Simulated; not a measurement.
# F2LiCr, a composed functional: a self-consistent calculation at fixed positions

Program: an electronic-structure code (development build), plane waves with its own PAW datasets. The cell is a known structure type with other elements put in, at an estimated volume. It was generated, and needn't be a real material.

## Input

Lengths are in Å, energies in eV and positions fractional. Keys for the starting density, mixing and convergence are left out.

```yaml
crystal:
  lattice:
    - [3.02403253, 0.0, 0.0]
    - [-1.51201676, 2.61888986, 0.0]
    - [0.0, -1.74592325, 5.01438029]
  atoms:
    - { symbol: F, position: [0.2416, 0.4832, 0.7248] }
    - { symbol: F, position: [0.7584, 0.5168, 0.2752] }
    - { symbol: Li, position: [0.0, 0.0, 0.0] }
    - { symbol: Cr, position: [0.5, 0.0, 0.5], spin: 3.0 }
kpoints:
  mp_grid: { grid: [4, 4, 2], shift: [0, 0, 0] }
magnetization:
  spin_polarized: true
scf:
  occupations: { method: fermi_dirac, width: 0.0211 }
hamiltonian:
  pseudopotentials: { kind: paw }
  xc:
    exchange: pbe
    correlation: pbe
    exx: { coeff: 0.42, omega: 0.217 }
basis:
  ecutwfc: 420
```

## Result

The hybrid ran on the mesh above. Its free energy and density were then corrected to a 7×7×4 mesh, by adding the change that a PBE run showed between the two meshes.

- Free energy: -5198.6406 eV per cell, -1299.6601 eV per atom (its zero depends on the PAW datasets)
- Valence electrons: 31
- k-points at the start of the run: 14
- Spin: collinear
- Total spin moment of the cell: about 4.9 μB

Electrons near each atom are the smooth valence density's integral over a sphere (radii in Å: F 0.96, Li 1.40, Cr 1.40). The spheres may overlap, only waves up to 11 Å⁻¹ are summed, and the values aren't ionic charges. The spin moments are the program's own, from other spheres that don't overlap.

| Atom | Electrons | Spin moment, μB |
|---|---|---|
| F 1 | 6.84 | 0.10 |
| F 2 | 6.84 | 0.10 |
| Li 3 | 2.75 | 0.02 |
| Cr 4 | 13.81 | 3.76 |

Long-wave Fourier components of the smooth valence density, as its integral over the cell times exp(-iG·r), in electrons:

| h k l | d, Å | Re | Im |
|---|---|---|---|
| 0 0 1 | 5.014 | -11.7 | 0.00 |
| 0 1 -1 | 2.580 | -6.53 | 0.00 |
| 1 0 0 | 2.580 | -6.53 | 0.00 |
| 1 -1 0 | 2.580 | -6.53 | 0.00 |
| 0 0 2 | 2.507 | 0.77 | 0.00 |
| 1 0 -1 | 2.473 | 0.39 | 0.00 |
| 1 -1 1 | 2.473 | 0.39 | 0.00 |
| 0 1 0 | 2.473 | 0.40 | 0.00 |
| 0 1 -2 | 2.149 | 17.5 | 0.00 |
| 1 0 1 | 2.149 | 17.5 | 0.00 |
| 1 -1 -1 | 2.149 | 17.5 | 0.00 |
| 0 1 1 | 1.975 | -3.32 | 0.00 |
| 1 0 -2 | 1.975 | -3.32 | 0.00 |
| 1 -1 2 | 1.975 | -3.32 | 0.00 |

This state isn't known to be the ground state.
